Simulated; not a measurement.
# NaCl, r2SCAN: a self-consistent calculation at fixed positions

Program: an electronic-structure code (development build), plane waves with its own PAW datasets. The cell matches entry 2108652 of the Crystallography Open Database, at 1.015 times its volume per atom.

## Input

Lengths are in Å, energies in eV and positions fractional. Keys for the starting density, mixing and convergence are left out.

```yaml
crystal:
  lattice:
    - [0.0, 2.81576646, 2.81576646]
    - [2.81576646, 0.0, 2.81576646]
    - [2.81576646, 2.81576646, 0.0]
  atoms:
    - { symbol: Na, position: [0.0, 0.0, 0.0] }
    - { symbol: Cl, position: [0.5, 0.5, 0.5] }
kpoints:
  mp_grid: { grid: [6, 6, 6], shift: [0.0, 0.0, 0.0] }
magnetization:
  spin_polarized: false
scf:
  occupations: { method: fermi_dirac, width: 0.0102 }
  lower_state_search: "off"
hamiltonian:
  pseudopotentials: { kind: paw }
  xc: r2scan
basis:
  ecutwfc: 500
```

## Result

- Free energy: -2576.3269 eV per cell, -1288.1635 eV per atom (its zero depends on the PAW datasets)
- Energy extrapolated to zero smearing: -2576.3269 eV per cell
- Valence electrons: 16
- k-points at the start of the run: 16
- Spin: not polarised

Electrons near each atom are the smooth valence density's integral over a sphere (radii in Å: Na 1.40, Cl 1.28). The spheres may overlap, only waves up to 11 Å⁻¹ are summed, and the values aren't ionic charges.

| Atom | Electrons |
|---|---|
| Na 1 | 8.25 |
| Cl 2 | 6.26 |

Long-wave Fourier components of the smooth valence density, as its integral over the cell times exp(-iG·r), in electrons:

| h k l | d, Å | Re | Im |
|---|---|---|---|
| 0 0 1 | 3.251 | 2.90 | 0.00 |
| 0 1 0 | 3.251 | 2.90 | 0.00 |
| 1 0 0 | 3.251 | 2.90 | 0.00 |
| 1 1 1 | 3.251 | 2.90 | 0.00 |
| 0 1 1 | 2.816 | 9.70 | 0.00 |
| 1 0 1 | 2.816 | 9.70 | 0.00 |
| 1 1 0 | 2.816 | 9.70 | 0.00 |
| 0 1 -1 | 1.991 | 6.66 | 0.00 |
| 1 0 -1 | 1.991 | 6.66 | 0.00 |
| 1 1 2 | 1.991 | 6.66 | 0.00 |
| 1 -1 0 | 1.991 | 6.66 | 0.00 |
| 1 2 1 | 1.991 | 6.66 | 0.00 |
| 2 1 1 | 1.991 | 6.66 | 0.00 |
| 0 1 2 | 1.698 | 4.01 | 0.00 |

This state isn't known to be the ground state.
